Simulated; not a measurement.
# SbAg3, r2SCAN: a self-consistent calculation at fixed positions

Program: an electronic-structure code (development build), plane waves with its own PAW datasets. The cell is a slab in vacuum. It was generated, and needn't be a real material.

## Input

Lengths are in Å, energies in eV and positions fractional. Keys for the starting density, mixing and convergence are left out.

```yaml
crystal:
  lattice:
    - [5.844363, 0.0, 0.0]
    - [-0.03841, 5.115628, 0.0]
    - [0.0, 0.0, 18.42568845]
  atoms:
    - { symbol: Sb, position: [0.060074, 0.062957, 0.46131248] }
    - { symbol: Ag, position: [0.221147, 0.448727, 0.52802104] }
    - { symbol: Ag, position: [0.73547, 0.664726, 0.53868752] }
    - { symbol: Ag, position: [0.553494, 0.181523, 0.46547485] }
kpoints:
  mp_grid: { grid: [3, 4, 1], shift: [0.5, 0.0, 0.0] }
magnetization:
  spin_polarized: false
scf:
  occupations: { method: fermi_dirac }
  lower_state_search: "off"
hamiltonian:
  pseudopotentials: { kind: paw }
  xc: r2scan
efield:
  axis: 3
  dipole_correction: true
basis:
  ecutwfc: 500
```

## Result

- Free energy: -29307.3987 eV per cell, -7326.8497 eV per atom (its zero depends on the PAW datasets)
- Energy extrapolated to zero smearing: -29307.3712 eV per cell
- Valence electrons: 72
- k-points at the start of the run: 7
- Spin: not polarised

Electrons near each atom are the smooth valence density's integral over a sphere (radii in Å: Sb 1.40, Ag 1.40). The spheres may overlap, only waves up to 11 Å⁻¹ are summed, and the values aren't ionic charges.

| Atom | Electrons |
|---|---|
| Sb 1 | 13.00 |
| Ag 2 | 18.04 |
| Ag 3 | 17.83 |
| Ag 4 | 17.92 |

Long-wave Fourier components of the smooth valence density, as its integral over the cell times exp(-iG·r), in electrons:

| h k l | d, Å | Re | Im |
|---|---|---|---|
| 0 0 1 | 18.426 | -69.3 | 0.19 |
| 0 0 2 | 9.213 | 61.8 | -0.52 |
| 0 0 3 | 6.142 | -50.7 | 1.04 |
| 1 0 0 | 5.844 | -2.43 | 1.03 |
| 1 0 1 | 5.571 | 1.40 | -0.10 |
| 1 0 -1 | 5.571 | 3.52 | -1.55 |
| 0 1 0 | 5.116 | -5.65 | -10.7 |
| 1 0 2 | 4.935 | -0.62 | -1.26 |
| 1 0 -2 | 4.935 | -4.37 | 1.73 |
| 0 1 1 | 4.929 | -0.98 | 1.74 |
| 0 1 -1 | 4.929 | 12.3 | 19.1 |
| 0 0 4 | 4.606 | 37.7 | -1.67 |
| 0 1 2 | 4.472 | 6.84 | 6.77 |
| 0 1 -2 | 4.472 | -18.1 | -25.9 |

This state isn't known to be the ground state.
